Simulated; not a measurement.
# O8Co2Na4, PBE: a self-consistent calculation at fixed positions

Program: an electronic-structure code (development build), plane waves with its own PAW datasets. The cell is a known structure type with other elements put in, at an estimated volume. It was generated, and needn't be a real material.

## Input

Lengths are in Å, energies in eV and positions fractional. Keys for the starting density, mixing and convergence are left out.

```yaml
crystal:
  lattice:
    - [0.0, 4.417652, 4.417652]
    - [4.417652, 0.0, 4.417652]
    - [4.417652, 4.417652, 0.0]
  atoms:
    - { symbol: O, position: [0.26271, 0.26271, 0.26271] }
    - { symbol: O, position: [0.28813, 0.73729, 0.73729] }
    - { symbol: O, position: [0.26271, 0.26271, 0.71187] }
    - { symbol: O, position: [0.73729, 0.28813, 0.73729] }
    - { symbol: O, position: [0.71187, 0.26271, 0.26271] }
    - { symbol: O, position: [0.73729, 0.73729, 0.73729] }
    - { symbol: O, position: [0.26271, 0.71187, 0.26271] }
    - { symbol: O, position: [0.73729, 0.73729, 0.28813] }
    - { symbol: Co, position: [0.375, 0.375, 0.375], spin: 3.0 }
    - { symbol: Co, position: [0.625, 0.625, 0.625], spin: -3.0 }
    - { symbol: Na, position: [0.0, 0.0, 0.0] }
    - { symbol: Na, position: [0.5, 0.0, 0.0] }
    - { symbol: Na, position: [0.0, 0.0, 0.5] }
    - { symbol: Na, position: [0.0, 0.5, 0.0] }
kpoints:
  mp_grid: { grid: [4, 4, 4], shift: [0.0, 0.0, 0.0] }
magnetization:
  spin_polarized: true
scf:
  occupations: { method: cold, width: 0.2981 }
hamiltonian:
  pseudopotentials: { kind: paw }
  xc: pbe
basis:
  ecutwfc: 420
```

## Result

- Free energy: -20731.2098 eV per cell, -1480.8007 eV per atom (its zero depends on the PAW datasets)
- Energy extrapolated to zero smearing: -20731.1920 eV per cell
- Valence electrons: 118
- k-points at the start of the run: 8
- Spin: collinear
- Total spin moment of the cell: about 0.0 μB

Electrons near each atom are the smooth valence density's integral over a sphere (radii in Å: O 0.95, Co 1.39, Na 1.40). The spheres may overlap, only waves up to 11 Å⁻¹ are summed, and the values aren't ionic charges. The spin moments are the program's own, from other spheres that don't overlap.

| Atom | Electrons | Spin moment, μB |
|---|---|---|
| O 1 | 5.58 | 0.06 |
| O 2 | 5.58 | -0.06 |
| O 3 | 5.58 | 0.06 |
| O 4 | 5.58 | -0.06 |
| O 5 | 5.58 | 0.06 |
| O 6 | 5.58 | -0.06 |
| O 7 | 5.58 | 0.06 |
| O 8 | 5.58 | -0.06 |
| Co 9 | 18.65 | 0.35 |
| Co 10 | 18.65 | -0.35 |
| Na 11 | 8.52 | 0.00 |
| Na 12 | 8.52 | 0.00 |
| Na 13 | 8.52 | 0.00 |
| Na 14 | 8.52 | 0.00 |

Long-wave Fourier components of the smooth valence density, as its integral over the cell times exp(-iG·r), in electrons:

| h k l | d, Å | Re | Im |
|---|---|---|---|
| 0 1 0 | 5.101 | -10.6 | 0.00 |
| 1 0 0 | 5.101 | -10.6 | 0.00 |
| 0 0 1 | 5.101 | -10.6 | 0.00 |
| 1 1 1 | 5.101 | 10.6 | 0.00 |
| 1 -1 0 | 3.124 | 25.7 | 0.00 |
| 0 1 -1 | 3.124 | 25.7 | 0.00 |
| 1 0 -1 | 3.124 | 25.7 | 0.00 |
| 1 1 2 | 3.124 | -25.7 | 0.00 |
| 1 2 1 | 3.124 | -25.7 | 0.00 |
| 2 1 1 | 3.124 | -25.7 | 0.00 |
| 0 2 1 | 2.664 | 30.4 | 0.00 |
| 1 2 0 | 2.664 | 30.4 | 0.00 |
| 1 2 2 | 2.664 | 30.4 | 0.00 |
| 1 -1 1 | 2.664 | -30.4 | 0.00 |

This state isn't known to be the ground state.
